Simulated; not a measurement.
# Ir4As8, a composed functional: a self-consistent calculation at fixed positions

Program: an electronic-structure code (development build), plane waves with its own PAW datasets. The cell is strained, with displaced atoms. It was generated, and needn't be a real material.

## Input

Lengths are in Å, energies in eV and positions fractional. Keys for the starting density, mixing and convergence are left out.

```yaml
crystal:
  lattice:
    - [6.107991, -0.016135, -0.003878]
    - [-0.01618, 6.140796, -0.018278]
    - [-2.450766, -0.010576, 5.778426]
  atoms:
    - { symbol: Ir, position: [0.258246, 0.94896, 0.241335] }
    - { symbol: Ir, position: [0.723731, 0.476997, 0.222923] }
    - { symbol: Ir, position: [0.740913, 0.004168, 0.706278] }
    - { symbol: Ir, position: [0.264498, 0.509161, 0.805321] }
    - { symbol: As, position: [0.371324, 0.385354, 0.186533] }
    - { symbol: As, position: [0.61148, 0.864305, 0.312064] }
    - { symbol: As, position: [0.639858, 0.661869, 0.821779] }
    - { symbol: As, position: [0.355331, 0.18076, 0.667346] }
    - { symbol: As, position: [0.138568, 0.628502, 0.361317] }
    - { symbol: As, position: [0.85771, 0.144522, 0.165323] }
    - { symbol: As, position: [0.834906, 0.403844, 0.607078] }
    - { symbol: As, position: [0.165242, 0.894942, 0.896389] }
kpoints:
  mp_grid: { grid: [3, 3, 3], shift: [0.5, 0.5, 0.5] }
magnetization:
  spin_polarized: false
scf:
  occupations: { method: fermi_dirac, width: 0.0123 }
  lower_state_search: "off"
hamiltonian:
  pseudopotentials: { kind: paw }
  xc: { exchange: slater, correlation: lda }
basis:
  ecutwfc: 420
```

## Result

- Free energy: -84842.7371 eV per cell, -7070.2281 eV per atom (its zero depends on the PAW datasets)
- Energy extrapolated to zero smearing: -84842.7371 eV per cell
- Valence electrons: 188
- k-points at the start of the run: 14
- Spin: not polarised

Electrons near each atom are the smooth valence density's integral over a sphere (radii in Å: Ir 1.40, As 1.40). The spheres may overlap, only waves up to 11 Å⁻¹ are summed, and the values aren't ionic charges.

| Atom | Electrons |
|---|---|
| Ir 1 | 16.86 |
| Ir 2 | 16.65 |
| Ir 3 | 16.13 |
| Ir 4 | 16.29 |
| As 5 | 14.66 |
| As 6 | 14.75 |
| As 7 | 14.23 |
| As 8 | 14.10 |
| As 9 | 14.27 |
| As 10 | 14.20 |
| As 11 | 14.34 |
| As 12 | 14.85 |

Long-wave Fourier components of the smooth valence density, as its integral over the cell times exp(-iG·r), in electrons:

| h k l | d, Å | Re | Im |
|---|---|---|---|
| 0 1 0 | 6.141 | -4.62 | 3.22 |
| 0 0 1 | 5.777 | 1.98 | -7.42 |
| 1 0 0 | 5.622 | -10.7 | -1.22 |
| 1 0 -1 | 5.162 | -0.38 | -9.37 |
| 0 1 -1 | 4.220 | 1.79 | 4.38 |
| 0 1 1 | 4.195 | 4.70 | 4.30 |
| 1 -1 0 | 4.161 | -3.13 | 0.39 |
| 1 1 0 | 4.132 | 7.16 | -2.13 |
| 1 -1 -1 | 3.954 | 27.8 | -12.0 |
| 1 1 -1 | 3.949 | 34.6 | 7.93 |
| 1 0 1 | 3.416 | -1.58 | -9.57 |
| 1 0 -2 | 3.111 | -3.36 | -4.44 |
| 0 2 0 | 3.070 | 30.3 | 10.2 |
| 2 0 -1 | 3.038 | -1.82 | 3.68 |

This state isn't known to be the ground state.
